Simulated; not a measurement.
# Cd8Ge5, PBE: a self-consistent calculation at fixed positions

Program: an electronic-structure code (development build), plane waves with its own PAW datasets. The cell is a stack of two films. It was generated, and needn't be a real material.

## Input

Lengths are in Å, energies in eV and positions fractional. Keys for the starting density, mixing and convergence are left out.

```yaml
crystal:
  lattice:
    - [2.838496, -0.008821, 0.003887]
    - [1.400721, 2.509774, 0.003475]
    - [0.047091, 0.021579, 34.771492]
  atoms:
    - { symbol: Cd, position: [0.747873, 0.080661, 0.118633] }
    - { symbol: Cd, position: [0.743107, 0.167349, 0.287825] }
    - { symbol: Cd, position: [0.641686, 0.189887, 0.450754] }
    - { symbol: Cd, position: [0.779405, 0.163038, 0.611609] }
    - { symbol: Cd, position: [0.062113, 0.473866, 0.040389] }
    - { symbol: Cd, position: [0.974443, 0.651664, 0.201624] }
    - { symbol: Cd, position: [0.976382, 0.518889, 0.372926] }
    - { symbol: Cd, position: [0.994015, 0.50429, 0.526195] }
    - { symbol: Ge, position: [0.029832, 0.125003, 0.688012] }
    - { symbol: Ge, position: [0.522951, 0.462324, 0.760047] }
    - { symbol: Ge, position: [0.991752, 0.14334, 0.825887] }
    - { symbol: Ge, position: [0.387061, 0.623505, 0.894998] }
    - { symbol: Ge, position: [0.023161, 0.043219, 0.9636] }
kpoints:
  mp_grid: { grid: [7, 7, 1], shift: [0.5, 0.5, 0.5] }
magnetization:
  spin_polarized: false
scf:
  occupations: { method: fermi_dirac }
  lower_state_search: "off"
hamiltonian:
  pseudopotentials: { kind: paw }
  xc: pbe
basis:
  ecutwfc: 420
```

## Result

- Free energy: -87507.5782 eV per cell, -6731.3522 eV per atom (its zero depends on the PAW datasets)
- Energy extrapolated to zero smearing: -87507.4858 eV per cell
- Valence electrons: 230
- k-points at the start of the run: 25
- Spin: not polarised

Electrons near each atom are the smooth valence density's integral over a sphere (radii in Å: Cd 1.40, Ge 1.40). The spheres may overlap, only waves up to 11 Å⁻¹ are summed, and the values aren't ionic charges.

| Atom | Electrons |
|---|---|
| Cd 1 | 18.85 |
| Cd 2 | 18.81 |
| Cd 3 | 18.88 |
| Cd 4 | 18.85 |
| Cd 5 | 18.87 |
| Cd 6 | 18.81 |
| Cd 7 | 18.84 |
| Cd 8 | 18.85 |
| Ge 9 | 12.76 |
| Ge 10 | 12.85 |
| Ge 11 | 12.88 |
| Ge 12 | 12.83 |
| Ge 13 | 12.79 |

Long-wave Fourier components of the smooth valence density, as its integral over the cell times exp(-iG·r), in electrons:

| h k l | d, Å | Re | Im |
|---|---|---|---|
| 0 0 1 | 34.771 | -5.97 | -10.2 |
| 0 0 2 | 17.386 | 6.91 | -3.38 |
| 0 0 3 | 11.591 | -3.57 | -4.37 |
| 0 0 4 | 8.693 | -1.63 | -3.37 |
| 0 0 5 | 6.954 | 1.31 | -4.98 |
| 0 0 6 | 5.795 | -0.94 | 2.15 |
| 0 0 7 | 4.967 | -5.96 | -4.80 |
| 0 0 8 | 4.346 | 3.65 | -4.81 |
| 0 0 9 | 3.864 | -9.97 | 3.25 |
| 0 0 10 | 3.477 | 13.8 | -8.45 |
| 0 0 11 | 3.161 | 8.70 | -15.5 |
| 0 0 12 | 2.898 | -79.8 | -47.6 |
| 0 0 13 | 2.675 | -0.86 | 86.3 |
| 0 1 0 | 2.514 | -9.95 | -38.5 |

This state isn't known to be the ground state.
